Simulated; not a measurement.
# Ca2In4S8Sb, a composed functional: a self-consistent calculation at fixed positions

Program: an electronic-structure code (development build), plane waves with its own PAW datasets. The cell is a crystal's, with a point defect. It was generated, and needn't be a real material.

## Input

Lengths are in Å, energies in eV and positions fractional. Keys for the starting density, mixing and convergence are left out.

```yaml
crystal:
  lattice:
    - [0.084956, 5.513687, 5.414831]
    - [5.421724, -0.018214, 5.518]
    - [5.391263, 5.586394, 0.012248]
  atoms:
    - { symbol: Ca, position: [0.963393, 0.993845, 0.015345] }
    - { symbol: Ca, position: [0.24116, 0.242302, 0.264293] }
    - { symbol: In, position: [0.625765, 0.61401, 0.624789] }
    - { symbol: In, position: [0.122154, 0.63681, 0.627109] }
    - { symbol: In, position: [0.621205, 0.625383, 0.140197] }
    - { symbol: In, position: [0.620162, 0.143343, 0.625242] }
    - { symbol: S, position: [0.406565, 0.376408, 0.378696] }
    - { symbol: S, position: [0.437313, 0.868193, 0.84579] }
    - { symbol: S, position: [0.384642, 0.38384, 0.840904] }
    - { symbol: S, position: [0.842831, 0.443164, 0.878209] }
    - { symbol: S, position: [0.803306, 0.417059, 0.390435] }
    - { symbol: S, position: [0.82998, 0.859402, 0.875524] }
    - { symbol: S, position: [0.385729, 0.808627, 0.406815] }
    - { symbol: S, position: [0.829587, 0.876811, 0.43826] }
    - { symbol: Sb, position: [0.994152, 0.598848, 0.402459] }
kpoints:
  mp_grid: { grid: [3, 3, 3], shift: [0.5, 0.5, 0.5] }
magnetization:
  spin_polarized: false
scf:
  occupations: { method: fermi_dirac, width: 0.0584 }
  lower_state_search: "off"
hamiltonian:
  pseudopotentials: { kind: paw }
  xc: { exchange: pbe, correlation: lyp }
total_charge: 1
basis:
  ecutwfc: 420
```

## Result

- Free energy: -39727.7186 eV per cell, -2648.5146 eV per atom (its zero depends on the PAW datasets)
- Energy extrapolated to zero smearing: -39727.6968 eV per cell
- Valence electrons: 134
- k-points at the start of the run: 14
- Spin: not polarised

Electrons near each atom are the smooth valence density's integral over a sphere (radii in Å: Ca 1.40, In 1.40, S 1.32, Sb 1.40). The spheres may overlap, only waves up to 11 Å⁻¹ are summed, and the values aren't ionic charges.

| Atom | Electrons |
|---|---|
| Ca 1 | 8.49 |
| Ca 2 | 8.56 |
| In 3 | 11.81 |
| In 4 | 11.64 |
| In 5 | 11.72 |
| In 6 | 11.62 |
| S 7 | 5.46 |
| S 8 | 5.37 |
| S 9 | 5.44 |
| S 10 | 5.45 |
| S 11 | 5.66 |
| S 12 | 5.50 |
| S 13 | 5.53 |
| S 14 | 6.09 |
| Sb 15 | 14.08 |

Long-wave Fourier components of the smooth valence density, as its integral over the cell times exp(-iG·r), in electrons:

| h k l | d, Å | Re | Im |
|---|---|---|---|
| 0 1 0 | 6.362 | -23.0 | 19.1 |
| 1 1 1 | 6.336 | -2.06 | -8.50 |
| 0 0 1 | 6.313 | -22.8 | 2.76 |
| 1 0 0 | 6.203 | -1.63 | 15.7 |
| 1 0 1 | 5.558 | -8.01 | -6.28 |
| 1 1 0 | 5.459 | -9.93 | 8.22 |
| 0 1 1 | 5.363 | 12.6 | 0.46 |
| 0 1 -1 | 3.928 | 18.4 | -9.84 |
| 1 1 2 | 3.879 | 6.02 | -7.88 |
| 1 2 1 | 3.867 | 6.28 | 4.39 |
| 2 1 1 | 3.863 | 25.7 | 2.96 |
| 1 -1 0 | 3.840 | 7.03 | -8.04 |
| 1 0 -1 | 3.785 | 6.06 | 8.23 |
| 1 0 2 | 3.353 | 20.9 | 25.0 |

This state isn't known to be the ground state.
